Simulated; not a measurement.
# Cs3, r2SCAN: a self-consistent calculation at fixed positions

Program: an electronic-structure code (development build), plane waves with its own PAW datasets. The system is an isolated atom, molecule or cluster in a periodic box.

## Input

Lengths are in Å, energies in eV and positions fractional. Keys for the starting density, mixing and convergence are left out.

```yaml
crystal:
  lattice:
    - [14.065967, 0.0, 0.0]
    - [0.0, 18.962575, 0.0]
    - [0.0, 0.0, 14.01744]
  atoms:
    - { symbol: Cs, position: [0.399589853, 0.497501579, 0.599026809] }
    - { symbol: Cs, position: [0.400677263, 0.703594174, 0.400973191] }
    - { symbol: Cs, position: [0.600410147, 0.296405826, 0.580164848] }
kpoints:
  mp_grid: { grid: [1, 1, 1], shift: [0.0, 0.0, 0.0] }
magnetization:
  spin_polarized: false
scf:
  occupations: { method: fermi_dirac }
  lower_state_search: "off"
hamiltonian:
  pseudopotentials: { kind: paw }
  xc: r2scan
basis:
  ecutwfc: 500
```

## Result

- Free energy: -17056.1746 eV per cell, -5685.3915 eV per atom (its zero depends on the PAW datasets)
- Energy extrapolated to zero smearing: -17056.1012 eV per cell
- Valence electrons: 27
- k-points at the start of the run: 1
- Spin: not polarised

Electrons near each atom are the smooth valence density's integral over a sphere (radii in Å: Cs 1.40). The spheres may overlap, only waves up to 11 Å⁻¹ are summed, and the values aren't ionic charges.

| Atom | Electrons |
|---|---|
| Cs 1 | 6.65 |
| Cs 2 | 6.65 |
| Cs 3 | 6.65 |

Long-wave Fourier components of the smooth valence density, as its integral over the cell times exp(-iG·r), in electrons:

| h k l | d, Å | Re | Im |
|---|---|---|---|
| 0 1 0 | 18.963 | -13.7 | -0.14 |
| 1 0 0 | 14.066 | -20.4 | -4.92 |
| 0 0 1 | 14.017 | -21.0 | 4.08 |
| 1 1 0 | 11.297 | 19.4 | 4.85 |
| 1 -1 0 | 11.297 | 1.47 | 4.58 |
| 0 1 1 | 11.272 | 18.9 | -3.90 |
| 0 1 -1 | 11.272 | 2.37 | 4.96 |
| 1 0 1 | 9.929 | 13.7 | 0.40 |
| 1 0 -1 | 9.929 | 18.2 | 6.60 |
| 0 2 0 | 9.481 | -5.12 | 0.24 |
| 1 1 1 | 8.796 | -22.7 | -1.03 |
| 1 1 -1 | 8.796 | -7.71 | -6.96 |
| 1 -1 1 | 8.796 | 4.16 | 0.70 |
| 1 -1 -1 | 8.796 | -6.09 | -6.97 |

This state isn't known to be the ground state.
